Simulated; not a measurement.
# Bi2Fe2O6, r2SCAN: a self-consistent calculation at fixed positions

Program: an electronic-structure code (development build), plane waves with its own PAW datasets. The cell matches entry 2102913 of the Crystallography Open Database, at 1.005 times its volume per atom.

## Input

Lengths are in Å, energies in eV and positions fractional. Keys for the starting density, mixing and convergence are left out.

```yaml
crystal:
  lattice:
    - [2.80388592, 1.61882171, 4.65347127]
    - [-2.80388592, 1.61882171, 4.65347127]
    - [0.0, -3.23764342, 4.65347127]
  atoms:
    - { symbol: Bi, position: [0.0, 0.0, 0.0] }
    - { symbol: Bi, position: [0.5, 0.5, 0.5] }
    - { symbol: Fe, position: [0.22125, 0.22125, 0.22125] }
    - { symbol: Fe, position: [0.72125, 0.72125, 0.72125] }
    - { symbol: O, position: [0.40118, 0.52208, 0.93598] }
    - { symbol: O, position: [0.93598, 0.40118, 0.52208] }
    - { symbol: O, position: [0.52208, 0.93598, 0.40118] }
    - { symbol: O, position: [0.43598, 0.02208, 0.90118] }
    - { symbol: O, position: [0.02208, 0.90118, 0.43598] }
    - { symbol: O, position: [0.90118, 0.43598, 0.02208] }
kpoints:
  mp_grid: { grid: [4, 4, 4], shift: [0.5, 0.5, 0.5] }
magnetization:
  spin_polarized: false
scf:
  occupations: { method: methfessel_paxton, width: 0.0896 }
  lower_state_search: "off"
hamiltonian:
  pseudopotentials: { kind: paw }
  xc: r2scan
basis:
  ecutwfc: 500
```

## Result

- Free energy: -37200.6046 eV per cell, -3720.0605 eV per atom (its zero depends on the PAW datasets)
- Energy extrapolated to zero smearing: -37200.6051 eV per cell
- Valence electrons: 98
- k-points at the start of the run: 10
- Spin: not polarised

Electrons near each atom are the smooth valence density's integral over a sphere (radii in Å: Bi 1.40, Fe 1.40, O 0.95). The spheres may overlap, only waves up to 11 Å⁻¹ are summed, and the values aren't ionic charges.

| Atom | Electrons |
|---|---|
| Bi 1 | 12.57 |
| Bi 2 | 12.57 |
| Fe 3 | 16.00 |
| Fe 4 | 16.00 |
| O 5 | 5.65 |
| O 6 | 5.65 |
| O 7 | 5.65 |
| O 8 | 5.65 |
| O 9 | 5.65 |
| O 10 | 5.65 |

Long-wave Fourier components of the smooth valence density, as its integral over the cell times exp(-iG·r), in electrons:

| h k l | d, Å | Re | Im |
|---|---|---|---|
| 0 1 1 | 3.986 | -10.4 | -15.7 |
| 1 0 1 | 3.986 | -10.4 | -15.7 |
| 1 1 0 | 3.986 | -10.4 | -15.7 |
| 1 1 2 | 2.834 | 26.7 | 8.37 |
| 1 2 1 | 2.834 | 26.7 | 8.37 |
| 2 1 1 | 2.834 | 26.7 | 8.37 |
| 0 1 -1 | 2.804 | 26.8 | 0.00 |
| 1 0 -1 | 2.804 | 26.8 | 0.00 |
| 1 -1 0 | 2.804 | 26.8 | 0.00 |
| 0 1 2 | 2.402 | -8.31 | 6.73 |
| 0 2 1 | 2.402 | 8.31 | -6.73 |
| 1 0 2 | 2.402 | 8.31 | -6.73 |
| 1 2 0 | 2.402 | -8.31 | 6.73 |
| 2 0 1 | 2.402 | -8.31 | 6.73 |

This state isn't known to be the ground state.
